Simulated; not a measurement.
# Au2Ta, HSE06: a self-consistent calculation at fixed positions

Program: an electronic-structure code (development build), plane waves with its own PAW datasets. The cell is a known structure type with other elements put in, then strained and with its atoms displaced. It was generated, and needn't be a real material.

## Input

Lengths are in Å, energies in eV and positions fractional. Keys for the starting density, mixing and convergence are left out.

```yaml
crystal:
  lattice:
    - [-0.063443, -0.065817, 3.960085]
    - [3.135124, 0.089085, -0.048478]
    - [1.728435, 4.517039, -2.077192]
  atoms:
    - { symbol: Au, position: [0.321775, 0.738885, 0.670486] }
    - { symbol: Au, position: [0.627494, 0.321311, 0.328132] }
    - { symbol: Ta, position: [0.950782, 0.995798, 0.985404] }
kpoints:
  mp_grid: { grid: [3, 4, 3], shift: [0, 0, 0] }
magnetization:
  spin_polarized: false
scf:
  occupations: { method: cold, width: 0.0287 }
hamiltonian:
  pseudopotentials: { kind: paw }
  xc: hse06
basis:
  ecutwfc: 420
```

## Result

The hybrid ran on the mesh above. Its free energy and density were then corrected to a 5×6×4 mesh, by adding the change that a PBE run showed between the two meshes.

- Free energy: -36236.8239 eV per cell, -12078.9413 eV per atom (its zero depends on the PAW datasets)
- Valence electrons: 51
- k-points at the start of the run: 19
- Spin: not polarised

Electrons near each atom are the smooth valence density's integral over a sphere (radii in Å: Au 1.40, Ta 1.40). The spheres may overlap, only waves up to 11 Å⁻¹ are summed, and the values aren't ionic charges.

| Atom | Electrons |
|---|---|
| Au 1 | 18.00 |
| Au 2 | 17.96 |
| Ta 3 | 10.90 |

Long-wave Fourier components of the smooth valence density, as its integral over the cell times exp(-iG·r), in electrons:

| h k l | d, Å | Re | Im |
|---|---|---|---|
| 0 0 1 | 4.432 | -5.13 | 0.79 |
| 1 0 -1 | 3.657 | -4.29 | -0.16 |
| 1 0 0 | 3.572 | -7.77 | -0.04 |
| 0 1 1 | 3.006 | -10.5 | 3.93 |
| 0 1 0 | 2.900 | 0.33 | 1.26 |
| 1 -1 -1 | 2.492 | 22.5 | 7.29 |
| 1 1 0 | 2.420 | 21.7 | 0.99 |
| 1 0 -2 | 2.405 | 23.1 | 3.37 |
| 1 0 1 | 2.333 | 21.6 | 4.67 |
| 1 -1 -2 | 2.235 | -0.37 | -1.18 |
| 0 0 2 | 2.216 | -4.89 | 0.73 |
| 0 1 2 | 2.212 | 19.3 | -1.95 |
| 1 1 1 | 2.146 | 1.23 | 1.65 |
| 1 -1 0 | 2.114 | -5.70 | -2.32 |

This state isn't known to be the ground state.
